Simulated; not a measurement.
# Ti2Os2, PBE: a self-consistent calculation at fixed positions

Program: an electronic-structure code (development build), plane waves with its own PAW datasets. The cell is strained, with displaced atoms. It was generated, and needn't be a real material.

## Input

Lengths are in Å, energies in eV and positions fractional. Keys for the starting density, mixing and convergence are left out.

```yaml
crystal:
  lattice:
    - [3.078401, -0.073587, -3.048723]
    - [-0.045764, 3.016353, 0.027824]
    - [3.040415, -0.01794, 3.010737]
  atoms:
    - { symbol: Ti, position: [0.000136, 0.499811, 0.505545] }
    - { symbol: Ti, position: [0.500091, 0.482457, 0.995588] }
    - { symbol: Os, position: [0.00125, 0.009044, 0.005417] }
    - { symbol: Os, position: [0.509565, 0.99186, 0.487384] }
kpoints:
  mp_grid: { grid: [4, 6, 4], shift: [0.0, 0.5, 0.0] }
magnetization:
  spin_polarized: false
scf:
  occupations: { method: fermi_dirac }
  lower_state_search: "off"
hamiltonian:
  pseudopotentials: { kind: paw }
  xc: pbe
basis:
  ecutwfc: 420
```

## Result

- Free energy: -27771.0248 eV per cell, -6942.7562 eV per atom (its zero depends on the PAW datasets)
- Energy extrapolated to zero smearing: -27771.0163 eV per cell
- Valence electrons: 56
- k-points at the start of the run: 48
- Spin: not polarised

Electrons near each atom are the smooth valence density's integral over a sphere (radii in Å: Ti 1.40, Os 1.40). The spheres may overlap, only waves up to 11 Å⁻¹ are summed, and the values aren't ionic charges.

| Atom | Electrons |
|---|---|
| Ti 1 | 11.52 |
| Ti 2 | 11.53 |
| Os 3 | 15.11 |
| Os 4 | 15.11 |

Long-wave Fourier components of the smooth valence density, as its integral over the cell times exp(-iG·r), in electrons:

| h k l | d, Å | Re | Im |
|---|---|---|---|
| 1 0 0 | 4.330 | 0.02 | 0.63 |
| 0 0 1 | 4.279 | 0.03 | -0.79 |
| 1 0 1 | 3.058 | 3.70 | -0.15 |
| 1 0 -1 | 3.029 | 3.54 | -1.09 |
| 0 1 0 | 3.015 | 3.57 | -0.89 |
| 1 -1 0 | 2.515 | 0.00 | 0.50 |
| 0 1 -1 | 2.474 | 0.02 | -0.26 |
| 0 1 1 | 2.455 | 0.08 | -2.62 |
| 1 1 0 | 2.436 | -0.05 | 0.26 |
| 1 -1 1 | 2.180 | 22.4 | -0.74 |
| 2 0 0 | 2.165 | 22.2 | -0.81 |
| 1 -1 -1 | 2.156 | 21.9 | -1.17 |
| 0 0 2 | 2.139 | 21.7 | 0.44 |
| 1 1 -1 | 2.118 | 21.4 | -0.07 |

This state isn't known to be the ground state.
